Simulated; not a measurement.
# K2Cl2, PBE: a self-consistent calculation at fixed positions

Program: an electronic-structure code (development build), plane waves with its own PAW datasets. The cell is strained, with displaced atoms. It was generated, and needn't be a real material.

## Input

Lengths are in Å, energies in eV and positions fractional. Keys for the starting density, mixing and convergence are left out.

```yaml
crystal:
  lattice:
    - [-3.220785, 6.42741, 3.267548]
    - [3.218142, 0.011734, 3.241437]
    - [3.226074, 3.214448, 0.003802]
  atoms:
    - { symbol: K, position: [0.994431, 0.039226, 0.968085] }
    - { symbol: K, position: [0.500836, 0.528278, 0.029985] }
    - { symbol: Cl, position: [0.286051, 0.774615, 0.388801] }
    - { symbol: Cl, position: [0.6976, 0.134575, 0.587395] }
kpoints:
  mp_grid: { grid: [3, 5, 5], shift: [0.0, 0.0, 0.5] }
magnetization:
  spin_polarized: false
scf:
  occupations: { method: fermi_dirac }
  lower_state_search: "off"
hamiltonian:
  pseudopotentials: { kind: paw }
  xc: pbe
basis:
  ecutwfc: 420
```

## Result

- Free energy: -5241.6897 eV per cell, -1310.4224 eV per atom (its zero depends on the PAW datasets)
- Energy extrapolated to zero smearing: -5241.6897 eV per cell
- Valence electrons: 32
- k-points at the start of the run: 38
- Spin: not polarised

Electrons near each atom are the smooth valence density's integral over a sphere (radii in Å: K 1.40, Cl 1.28). The spheres may overlap, only waves up to 11 Å⁻¹ are summed, and the values aren't ionic charges.

| Atom | Electrons |
|---|---|
| K 1 | 7.79 |
| K 2 | 7.93 |
| Cl 3 | 6.23 |
| Cl 4 | 6.24 |

Long-wave Fourier components of the smooth valence density, as its integral over the cell times exp(-iG·r), in electrons:

| h k l | d, Å | Re | Im |
|---|---|---|---|
| 1 0 0 | 7.466 | -3.64 | 0.12 |
| 0 1 0 | 3.899 | 3.84 | 0.73 |
| 0 1 1 | 3.889 | 2.02 | 2.52 |
| 1 0 1 | 3.876 | -3.34 | 2.19 |
| 2 0 0 | 3.733 | 4.05 | -0.46 |
| 1 1 1 | 3.731 | 3.11 | -5.94 |
| 0 0 1 | 3.725 | 4.21 | -0.50 |
| 1 -1 0 | 3.713 | 2.77 | 4.79 |
| 1 1 0 | 3.246 | 16.3 | -0.10 |
| 1 -1 -1 | 3.223 | 17.2 | 0.16 |
| 2 0 1 | 3.211 | 18.1 | 1.75 |
| 1 0 -1 | 2.969 | 5.46 | -1.88 |
| 2 1 1 | 2.969 | 2.55 | 3.08 |
| 2 -1 0 | 2.947 | 0.54 | 0.60 |

This state isn't known to be the ground state.
